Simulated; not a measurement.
# As2Na2Ti2O, RPBE: a self-consistent calculation at fixed positions

Program: an electronic-structure code (development build), plane waves with its own PAW datasets. The cell is a known structure type with other elements put in, at an estimated volume. It was generated, and needn't be a real material.

## Input

Lengths are in Å, energies in eV and positions fractional. Keys for the starting density, mixing and convergence are left out.

```yaml
crystal:
  lattice:
    - [0.0, 3.982667, 0.0]
    - [3.982667, 0.0, 0.0]
    - [1.991334, 1.991334, -7.940171]
  atoms:
    - { symbol: As, position: [0.12149, 0.12149, 0.75702] }
    - { symbol: As, position: [0.87851, 0.87851, 0.24298] }
    - { symbol: Na, position: [0.3188, 0.3188, 0.3624] }
    - { symbol: Na, position: [0.6812, 0.6812, 0.6376] }
    - { symbol: Ti, position: [0.5, 0.0, 0.0] }
    - { symbol: Ti, position: [0.0, 0.5, 0.0] }
    - { symbol: O, position: [0.5, 0.5, 0.0] }
kpoints:
  mp_grid: { grid: [5, 5, 3], shift: [0.0, 0.0, 0.0] }
magnetization:
  spin_polarized: false
scf:
  occupations: { method: tetrahedron }
  lower_state_search: "off"
hamiltonian:
  pseudopotentials: { kind: paw }
  xc: rpbe
basis:
  ecutwfc: 420
```

## Result

- Free energy: -18285.3014 eV per cell, -2612.1859 eV per atom (its zero depends on the PAW datasets)
- Valence electrons: 78
- k-points at the start of the run: 24
- Spin: not polarised

Electrons near each atom are the smooth valence density's integral over a sphere (radii in Å: As 1.40, Na 1.40, Ti 1.40, O 0.95). The spheres may overlap, only waves up to 11 Å⁻¹ are summed, and the values aren't ionic charges.

| Atom | Electrons |
|---|---|
| As 1 | 14.15 |
| As 2 | 14.15 |
| Na 3 | 8.30 |
| Na 4 | 8.30 |
| Ti 5 | 11.26 |
| Ti 6 | 11.26 |
| O 7 | 5.82 |

Long-wave Fourier components of the smooth valence density, as its integral over the cell times exp(-iG·r), in electrons:

| h k l | d, Å | Re | Im |
|---|---|---|---|
| 0 0 1 | 7.940 | 18.0 | 0.00 |
| 0 0 2 | 3.970 | -3.40 | 0.00 |
| 0 1 0 | 3.863 | 5.82 | 0.00 |
| 0 1 1 | 3.863 | 5.82 | 0.00 |
| 1 0 0 | 3.863 | 5.82 | 0.00 |
| 1 0 1 | 3.863 | 5.82 | 0.00 |
| 0 1 2 | 3.183 | -5.29 | 0.00 |
| 1 0 2 | 3.183 | -5.29 | 0.00 |
| 0 1 -1 | 3.183 | -5.29 | 0.00 |
| 1 0 -1 | 3.183 | -5.29 | 0.00 |
| 1 1 1 | 2.816 | 22.7 | 0.00 |
| 1 -1 0 | 2.816 | 22.7 | 0.00 |
| 1 1 0 | 2.654 | -16.4 | 0.00 |
| 1 1 2 | 2.654 | -16.4 | 0.00 |

This state isn't known to be the ground state.
